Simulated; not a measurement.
# Sn4Ni4Y4, PBE: a self-consistent calculation at fixed positions

Program: an electronic-structure code (development build), plane waves with its own PAW datasets. The cell is disordered. It was generated, and needn't be a real material.

## Input

Lengths are in Å, energies in eV and positions fractional. Keys for the starting density, mixing and convergence are left out.

```yaml
crystal:
  lattice:
    - [5.502363, -0.386996, -0.165238]
    - [0.054515, 7.642519, 1.507224]
    - [0.755523, -0.542174, 6.434867]
  atoms:
    - { symbol: Sn, position: [0.674717, 0.683086, 0.331997] }
    - { symbol: Sn, position: [0.35189, 0.921612, 0.244594] }
    - { symbol: Sn, position: [0.009469, 0.761798, 0.599646] }
    - { symbol: Sn, position: [0.189078, 0.310047, 0.927041] }
    - { symbol: Ni, position: [0.264358, 0.172093, 0.537213] }
    - { symbol: Ni, position: [0.843775, 0.541097, 0.935623] }
    - { symbol: Ni, position: [0.549713, 0.321785, 0.160638] }
    - { symbol: Ni, position: [0.04499, 0.907044, 0.948269] }
    - { symbol: "Y", position: [0.715666, 0.17822, 0.782208] }
    - { symbol: "Y", position: [0.16883, 0.546502, 0.263831] }
    - { symbol: "Y", position: [0.491037, 0.771947, 0.779438] }
    - { symbol: "Y", position: [0.85743, 0.057808, 0.315514] }
kpoints:
  mp_grid: { grid: [4, 3, 3], shift: [0.0, 0.5, 0.0] }
magnetization:
  spin_polarized: false
scf:
  occupations: { method: fermi_dirac }
  lower_state_search: "off"
hamiltonian:
  pseudopotentials: { kind: paw }
  xc: pbe
basis:
  ecutwfc: 420
```

## Result

- Free energy: -62851.1605 eV per cell, -5237.5967 eV per atom (its zero depends on the PAW datasets)
- Energy extrapolated to zero smearing: -62850.9999 eV per cell
- Valence electrons: 172
- k-points at the start of the run: 19
- Spin: not polarised

Electrons near each atom are the smooth valence density's integral over a sphere (radii in Å: Sn 1.40, Ni 1.38, Y 1.40). The spheres may overlap, only waves up to 11 Å⁻¹ are summed, and the values aren't ionic charges.

| Atom | Electrons |
|---|---|
| Sn 1 | 12.47 |
| Sn 2 | 12.44 |
| Sn 3 | 12.54 |
| Sn 4 | 12.31 |
| Ni 5 | 17.24 |
| Ni 6 | 17.44 |
| Ni 7 | 17.40 |
| Ni 8 | 17.40 |
| Y 9 | 8.85 |
| Y 10 | 8.94 |
| Y 11 | 8.87 |
| Y 12 | 8.99 |

Long-wave Fourier components of the smooth valence density, as its integral over the cell times exp(-iG·r), in electrons:

| h k l | d, Å | Re | Im |
|---|---|---|---|
| 0 1 0 | 7.718 | 5.85 | 1.89 |
| 0 0 1 | 6.429 | 18.6 | -8.19 |
| 1 0 0 | 5.478 | 10.7 | -5.68 |
| 0 1 1 | 5.253 | -18.3 | -0.26 |
| 0 1 -1 | 4.677 | -13.3 | -7.44 |
| 1 -1 0 | 4.643 | 17.6 | -37.0 |
| 1 0 1 | 4.393 | 9.69 | 34.4 |
| 1 1 0 | 4.310 | -7.69 | -0.50 |
| 1 0 -1 | 3.977 | 8.22 | -9.95 |
| 0 2 0 | 3.859 | -16.7 | 3.27 |
| 1 1 1 | 3.847 | 17.5 | -8.19 |
| 1 -1 1 | 3.790 | -7.14 | -10.5 |
| 1 -1 -1 | 3.739 | -7.33 | -13.0 |
| 0 2 1 | 3.495 | 25.6 | 19.1 |

This state isn't known to be the ground state.
